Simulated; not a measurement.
# Al4Zn2Se8, r2SCAN: a self-consistent calculation at fixed positions

Program: an electronic-structure code (development build), plane waves with its own PAW datasets. The cell is disordered. It was generated, and needn't be a real material.

## Input

Lengths are in Å, energies in eV and positions fractional. Keys for the starting density, mixing and convergence are left out.

```yaml
crystal:
  lattice:
    - [7.244894, -0.375634, -0.13019]
    - [-0.6591, 6.350989, 0.365731]
    - [0.016799, 0.58924, 6.512389]
  atoms:
    - { symbol: Al, position: [0.507615, 0.550608, 0.18165] }
    - { symbol: Al, position: [0.463103, 0.036249, 0.668683] }
    - { symbol: Al, position: [0.179672, 0.712195, 0.050493] }
    - { symbol: Al, position: [0.994193, 0.077347, 0.676543] }
    - { symbol: Zn, position: [0.894025, 0.405038, 0.876903] }
    - { symbol: Zn, position: [0.167822, 0.696476, 0.636245] }
    - { symbol: Se, position: [0.266545, 0.016732, 0.309032] }
    - { symbol: Se, position: [0.253558, 0.289595, 0.935515] }
    - { symbol: Se, position: [0.166363, 0.39288, 0.379797] }
    - { symbol: Se, position: [0.734935, 0.272484, 0.391364] }
    - { symbol: Se, position: [0.574565, 0.067718, 0.067125] }
    - { symbol: Se, position: [0.495397, 0.482988, 0.611778] }
    - { symbol: Se, position: [0.912498, 0.945151, 0.156239] }
    - { symbol: Se, position: [0.710156, 0.764208, 0.839868] }
kpoints:
  mp_grid: { grid: [3, 3, 3], shift: [0.0, 0.5, 0.5] }
magnetization:
  spin_polarized: false
scf:
  occupations: { method: fermi_dirac }
  lower_state_search: "off"
hamiltonian:
  pseudopotentials: { kind: paw }
  xc: r2scan
basis:
  ecutwfc: 500
```

## Result

- Free energy: -52634.3561 eV per cell, -3759.5969 eV per atom (its zero depends on the PAW datasets)
- Energy extrapolated to zero smearing: -52634.2473 eV per cell
- Valence electrons: 164
- k-points at the start of the run: 14
- Spin: not polarised

Electrons near each atom are the smooth valence density's integral over a sphere (radii in Å: Al 1.40, Zn 1.40, Se 1.40). The spheres may overlap, only waves up to 11 Å⁻¹ are summed, and the values aren't ionic charges.

| Atom | Electrons |
|---|---|
| Al 1 | 1.75 |
| Al 2 | 1.76 |
| Al 3 | 1.81 |
| Al 4 | 1.72 |
| Zn 5 | 10.94 |
| Zn 6 | 11.06 |
| Se 7 | 15.03 |
| Se 8 | 14.94 |
| Se 9 | 15.02 |
| Se 10 | 14.89 |
| Se 11 | 14.92 |
| Se 12 | 14.88 |
| Se 13 | 14.91 |
| Se 14 | 14.96 |

Long-wave Fourier components of the smooth valence density, as the integral over the cell of the density times exp(-iG·r), in electrons:

| h k l | d, Å | Re | Im |
|---|---|---|---|
| 1 0 0 | 7.168 | -1.78 | -4.36 |
| 0 0 1 | 6.469 | 5.75 | -6.35 |
| 0 1 0 | 6.251 | -0.10 | -21.6 |
| 1 -1 0 | 5.118 | 7.81 | 4.30 |
| 0 1 1 | 4.861 | 3.68 | -30.9 |
| 1 0 1 | 4.809 | -4.25 | 8.17 |
| 1 0 -1 | 4.796 | 9.59 | 24.7 |
| 1 1 0 | 4.388 | -8.79 | 12.8 |
| 1 -1 -1 | 4.263 | 15.6 | -4.13 |
| 0 1 -1 | 4.201 | 43.7 | 34.3 |
| 1 1 1 | 3.820 | -30.9 | -0.24 |
| 1 -1 1 | 3.804 | 5.60 | 15.6 |
| 2 0 0 | 3.584 | -28.2 | -12.9 |
| 1 1 -1 | 3.469 | -37.1 | 11.3 |

This state isn't known to be the ground state.
